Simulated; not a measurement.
# GeCu2Se4Cd, PBE: a self-consistent calculation at fixed positions

Program: an electronic-structure code (development build), plane waves with its own PAW datasets. The cell is strained, with displaced atoms. It was generated, and needn't be a real material.

## Input

Lengths are in Å, energies in eV and positions fractional. Keys for the starting density, mixing and convergence are left out.

```yaml
crystal:
  lattice:
    - [0.084868, 5.616396, -0.108257]
    - [5.788788, 0.084868, -0.006511]
    - [2.943088, 2.954717, -5.75114]
  atoms:
    - { symbol: Ge, position: [0.510929, 0.475833, 0.010147] }
    - { symbol: Cu, position: [0.236393, 0.758858, 0.494347] }
    - { symbol: Cu, position: [0.771009, 0.263645, 0.499124] }
    - { symbol: Se, position: [0.391751, 0.399968, 0.714852] }
    - { symbol: Se, position: [0.573571, 0.14701, 0.255403] }
    - { symbol: Se, position: [0.847732, 0.845904, 0.756869] }
    - { symbol: Se, position: [0.138549, 0.616604, 0.25822] }
    - { symbol: Cd, position: [0.028879, 0.001316, 0.982365] }
kpoints:
  mp_grid: { grid: [4, 4, 3], shift: [0.5, 0.5, 0.0] }
magnetization:
  spin_polarized: false
scf:
  occupations: { method: fermi_dirac, width: 0.0541 }
  lower_state_search: "off"
hamiltonian:
  pseudopotentials: { kind: paw }
  xc: pbe
basis:
  ecutwfc: 420
```

## Result

- Free energy: -47677.8226 eV per cell, -5959.7278 eV per atom (its zero depends on the PAW datasets)
- Energy extrapolated to zero smearing: -47677.8225 eV per cell
- Valence electrons: 136
- k-points at the start of the run: 24
- Spin: not polarised

Electrons near each atom are the smooth valence density's integral over a sphere (radii in Å: Ge 1.40, Cu 1.40, Se 1.40, Cd 1.40). The spheres may overlap, only waves up to 11 Å⁻¹ are summed, and the values aren't ionic charges.

| Atom | Electrons |
|---|---|
| Ge 1 | 13.24 |
| Cu 2 | 18.63 |
| Cu 3 | 18.51 |
| Se 4 | 15.11 |
| Se 5 | 15.29 |
| Se 6 | 15.16 |
| Se 7 | 15.16 |
| Cd 8 | 18.79 |

Long-wave Fourier components of the smooth valence density, as its integral over the cell times exp(-iG·r), in electrons:

| h k l | d, Å | Re | Im |
|---|---|---|---|
| 0 0 1 | 5.691 | -8.92 | 0.13 |
| 0 1 1 | 5.161 | 3.99 | 1.68 |
| 0 1 0 | 5.155 | -0.52 | -0.44 |
| 1 0 1 | 5.110 | -3.53 | 4.03 |
| 1 0 0 | 4.960 | 2.39 | -4.12 |
| 1 1 1 | 4.090 | -4.99 | -1.20 |
| 1 -1 0 | 3.970 | -4.70 | -10.0 |
| 1 1 2 | 3.366 | 59.7 | -47.5 |
| 1 -1 1 | 3.296 | 48.8 | 42.8 |
| 1 1 0 | 3.277 | 51.1 | 40.0 |
| 1 -1 -1 | 3.218 | 56.1 | -48.5 |
| 1 0 2 | 3.199 | 9.54 | 7.78 |
| 0 1 2 | 3.175 | 2.07 | 5.01 |
| 0 1 -1 | 3.171 | 11.0 | -1.08 |

This state isn't known to be the ground state.
